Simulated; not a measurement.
# Re4P4B4, LDA: a self-consistent calculation at fixed positions

Program: an electronic-structure code (development build), plane waves with its own PAW datasets. The cell is a known structure type with other elements put in, then strained and with its atoms displaced. It was generated, and needn't be a real material.

## Input

Lengths are in Å, energies in eV and positions fractional. Keys for the starting density, mixing and convergence are left out.

```yaml
crystal:
  lattice:
    - [6.072837, -0.068901, 0.043578]
    - [-0.039294, 3.390394, -0.001631]
    - [0.050568, -0.003318, 6.769692]
  atoms:
    - { symbol: Re, position: [0.009344, 0.238766, 0.186374] }
    - { symbol: Re, position: [0.483461, 0.729049, 0.690052] }
    - { symbol: Re, position: [0.497411, 0.108796, 0.325995] }
    - { symbol: Re, position: [0.99154, 0.7677, 0.795516] }
    - { symbol: P, position: [0.126248, 0.247695, 0.549125] }
    - { symbol: P, position: [0.374846, 0.771407, 0.03704] }
    - { symbol: P, position: [0.650023, 0.275297, 0.93064] }
    - { symbol: P, position: [0.862625, 0.781046, 0.476872] }
    - { symbol: B, position: [0.800869, 0.272042, 0.598866] }
    - { symbol: B, position: [0.724207, 0.803773, 0.180857] }
    - { symbol: B, position: [0.282198, 0.304453, 0.852474] }
    - { symbol: B, position: [0.262528, 0.77734, 0.36823] }
kpoints:
  mp_grid: { grid: [3, 5, 3], shift: [0.0, 0.0, 0.0] }
magnetization:
  spin_polarized: false
scf:
  occupations: { method: methfessel_paxton, width: 0.0155 }
  lower_state_search: "off"
hamiltonian:
  pseudopotentials: { kind: paw }
  xc: lda
basis:
  ecutwfc: 420
```

## Result

- Free energy: -45920.7699 eV per cell, -3826.7308 eV per atom (its zero depends on the PAW datasets)
- Energy extrapolated to zero smearing: -45920.7699 eV per cell
- Valence electrons: 92
- k-points at the start of the run: 23
- Spin: not polarised

Electrons near each atom are the smooth valence density's integral over a sphere (radii in Å: Re 1.40, P 1.39, B 1.15). The spheres may overlap, only waves up to 11 Å⁻¹ are summed, and the values aren't ionic charges.

| Atom | Electrons |
|---|---|
| Re 1 | 13.58 |
| Re 2 | 13.88 |
| Re 3 | 14.32 |
| Re 4 | 13.88 |
| P 5 | 5.45 |
| P 6 | 5.19 |
| P 7 | 4.92 |
| P 8 | 5.76 |
| B 9 | 3.30 |
| B 10 | 3.07 |
| B 11 | 2.99 |
| B 12 | 3.37 |

Long-wave Fourier components of the smooth valence density, as its integral over the cell times exp(-iG·r), in electrons:

| h k l | d, Å | Re | Im |
|---|---|---|---|
| 0 0 1 | 6.769 | -3.53 | 1.79 |
| 1 0 0 | 6.071 | -0.06 | -1.12 |
| 1 0 1 | 4.553 | 8.15 | 0.43 |
| 1 0 -1 | 4.487 | 8.08 | -0.88 |
| 0 1 0 | 3.390 | 8.26 | 3.38 |
| 0 0 2 | 3.385 | -20.3 | 0.06 |
| 2 0 0 | 3.036 | 27.3 | 3.27 |
| 0 1 -1 | 3.032 | 19.3 | 6.45 |
| 0 1 1 | 3.030 | -24.6 | -9.44 |
| 1 -1 0 | 2.989 | -3.73 | 4.16 |
| 1 0 2 | 2.975 | 0.03 | -3.09 |
| 1 0 -2 | 2.938 | -2.27 | 4.64 |
| 1 1 0 | 2.931 | -3.57 | -3.36 |
| 2 0 1 | 2.785 | -3.06 | -0.53 |

This state isn't known to be the ground state.
